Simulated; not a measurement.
# Ru2Cr2O8, r2SCAN: a self-consistent calculation at fixed positions

Program: an electronic-structure code (development build), plane waves with its own PAW datasets. The cell is a known structure type with other elements put in, at an estimated volume. It was generated, and needn't be a real material.

## Input

Lengths are in Å, energies in eV and positions fractional. Keys for the starting density, mixing and convergence are left out.

```yaml
crystal:
  lattice:
    - [2.793555, 4.201458, 0.0]
    - [2.793555, -4.201458, 0.0]
    - [0.0, 0.0, -6.305221]
  atoms:
    - { symbol: Ru, position: [0.0, 0.0, 0.0] }
    - { symbol: Ru, position: [0.0, 0.0, 0.5] }
    - { symbol: Cr, position: [0.357, 0.643, 0.75] }
    - { symbol: Cr, position: [0.643, 0.357, 0.25] }
    - { symbol: O, position: [0.24, 0.76, 0.967] }
    - { symbol: O, position: [0.76, 0.24, 0.467] }
    - { symbol: O, position: [0.76, 0.24, 0.033] }
    - { symbol: O, position: [0.24, 0.76, 0.533] }
    - { symbol: O, position: [0.722, 0.778, 0.75] }
    - { symbol: O, position: [0.278, 0.222, 0.25] }
    - { symbol: O, position: [0.778, 0.722, 0.25] }
    - { symbol: O, position: [0.222, 0.278, 0.75] }
kpoints:
  mp_grid: { grid: [4, 4, 3], shift: [0.5, 0.5, 0.0] }
magnetization:
  spin_polarized: false
scf:
  occupations: { method: fermi_dirac, width: 0.097 }
  lower_state_search: "off"
hamiltonian:
  pseudopotentials: { kind: paw }
  xc: r2scan
basis:
  ecutwfc: 500
```

## Result

- Free energy: -23092.1142 eV per cell, -1924.3429 eV per atom (its zero depends on the PAW datasets)
- Energy extrapolated to zero smearing: -23092.0422 eV per cell
- Valence electrons: 108
- k-points at the start of the run: 12
- Spin: not polarised

Electrons near each atom are the smooth valence density's integral over a sphere (radii in Å: Ru 1.40, Cr 1.40, O 0.95). The spheres may overlap, only waves up to 11 Å⁻¹ are summed, and the values aren't ionic charges.

| Atom | Electrons |
|---|---|
| Ru 1 | 15.18 |
| Ru 2 | 15.18 |
| Cr 3 | 16.12 |
| Cr 4 | 16.12 |
| O 5 | 5.70 |
| O 6 | 5.70 |
| O 7 | 5.70 |
| O 8 | 5.70 |
| O 9 | 5.76 |
| O 10 | 5.76 |
| O 11 | 5.76 |
| O 12 | 5.76 |

Long-wave Fourier components of the smooth valence density, as its integral over the cell times exp(-iG·r), in electrons:

| h k l | d, Å | Re | Im |
|---|---|---|---|
| 0 1 0 | 4.652 | 12.3 | 0.00 |
| 1 0 0 | 4.652 | 12.3 | 0.00 |
| 1 -1 0 | 4.202 | 17.8 | 0.00 |
| 0 1 1 | 3.744 | -20.2 | 0.00 |
| 0 1 -1 | 3.744 | 20.2 | 0.00 |
| 1 0 1 | 3.744 | 20.2 | 0.00 |
| 1 0 -1 | 3.744 | -20.2 | 0.00 |
| 1 -1 1 | 3.496 | -25.6 | 0.00 |
| 1 -1 -1 | 3.496 | 25.6 | 0.00 |
| 0 0 2 | 3.153 | -0.75 | 0.00 |
| 1 1 0 | 2.794 | 35.2 | 0.00 |
| 0 1 2 | 2.610 | 28.1 | 0.00 |
| 0 1 -2 | 2.610 | 28.1 | 0.00 |
| 1 0 2 | 2.610 | 28.1 | 0.00 |

This state isn't known to be the ground state.
